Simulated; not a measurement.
# Co2B6V2, PBE +U: a self-consistent calculation at fixed positions

Program: an electronic-structure code (development build), plane waves with its own PAW datasets. The cell is a slab in vacuum. It was generated, and needn't be a real material.

## Input

Lengths are in Å, energies in eV and positions fractional. Keys for the starting density, mixing and convergence are left out.

```yaml
crystal:
  lattice:
    - [2.956665, 0.0, 0.0]
    - [0.24679, -9.064795, 0.0]
    - [0.0, 0.0, 15.024302]
  atoms:
    - { symbol: Co, position: [0.745632, 0.55514, 0.187344], spin: 3.0 }
    - { symbol: Co, position: [0.219457, 0.397755, 0.063139], spin: 3.0 }
    - { symbol: B, position: [0.735169, 0.681015, 0.096547] }
    - { symbol: B, position: [0.251161, 0.263218, 0.156637] }
    - { symbol: V, position: [0.766705, 0.12491, 0.043536], spin: -2.0 }
    - { symbol: V, position: [0.213831, 0.809303, 0.192685], spin: -2.0 }
    - { symbol: B, position: [0.745119, 0.305918, 0.158838] }
    - { symbol: B, position: [0.305142, 0.625755, 0.093532] }
    - { symbol: B, position: [0.754673, 0.924394, 0.122215] }
    - { symbol: B, position: [0.2342, 0.018335, 0.125493] }
  symmetry: { detect: false, time_reversal: true }
kpoints:
  mp_grid: { grid: [6, 2, 1], shift: [0.5, 0.5, 0.0] }
magnetization:
  spin_polarized: true
scf:
  occupations: { method: cold, width: 0.0105 }
  lower_state_search: "off"
hamiltonian:
  pseudopotentials: { kind: paw }
  xc: pbe
  hubbard:
    projectors: all-electron-ortho-atomic
    sites:
      - { species: Co, l: d, u_eff: 3.98 }
      - { species: V, l: d, u_eff: 6.25 }
basis:
  ecutwfc: 420
```

## Result

- Free energy: -16990.6499 eV per cell, -1699.0650 eV per atom (its zero depends on the PAW datasets)
- Energy extrapolated to zero smearing: -16990.6499 eV per cell
- Valence electrons: 78
- k-points at the start of the run: 6
- Spin: collinear
- Total spin moment of the cell: about -2.3 μB

Electrons near each atom are the smooth valence density's integral over a sphere (radii in Å: Co 1.39, B 1.15, V 1.40). The spheres may overlap, only waves up to 11 Å⁻¹ are summed, and the values aren't ionic charges. The spin moments are the program's own, from other spheres that don't overlap.

| Atom | Electrons | Spin moment, μB |
|---|---|---|
| Co 1 | 16.92 | 1.58 |
| Co 2 | 16.75 | 1.64 |
| B 3 | 3.78 | 0.02 |
| B 4 | 3.60 | 0.01 |
| V 5 | 12.28 | -2.30 |
| V 6 | 12.51 | -2.07 |
| B 7 | 3.48 | 0.00 |
| B 8 | 3.62 | 0.01 |
| B 9 | 3.32 | 0.11 |
| B 10 | 3.23 | 0.10 |

Long-wave Fourier components of the smooth valence density, as its integral over the cell times exp(-iG·r), in electrons:

| h k l | d, Å | Re | Im |
|---|---|---|---|
| 0 0 1 | 15.024 | 50.8 | -49.5 |
| 0 1 0 | 9.065 | -14.4 | -1.43 |
| 0 1 1 | 7.761 | 0.56 | 2.13 |
| 0 1 -1 | 7.761 | -15.7 | -21.2 |
| 0 0 2 | 7.512 | 1.06 | -52.2 |
| 0 1 2 | 5.784 | 4.83 | -10.3 |
| 0 1 -2 | 5.784 | 4.62 | -32.5 |
| 0 0 3 | 5.008 | -19.4 | -19.9 |
| 0 2 0 | 4.532 | 5.73 | 0.48 |
| 0 1 3 | 4.384 | -7.96 | -16.9 |
| 0 1 -3 | 4.384 | 25.2 | -20.1 |
| 0 2 1 | 4.339 | 5.17 | -2.60 |
| 0 2 -1 | 4.339 | 3.80 | 3.80 |
| 0 2 2 | 3.881 | 3.41 | -3.88 |

This state isn't known to be the ground state.
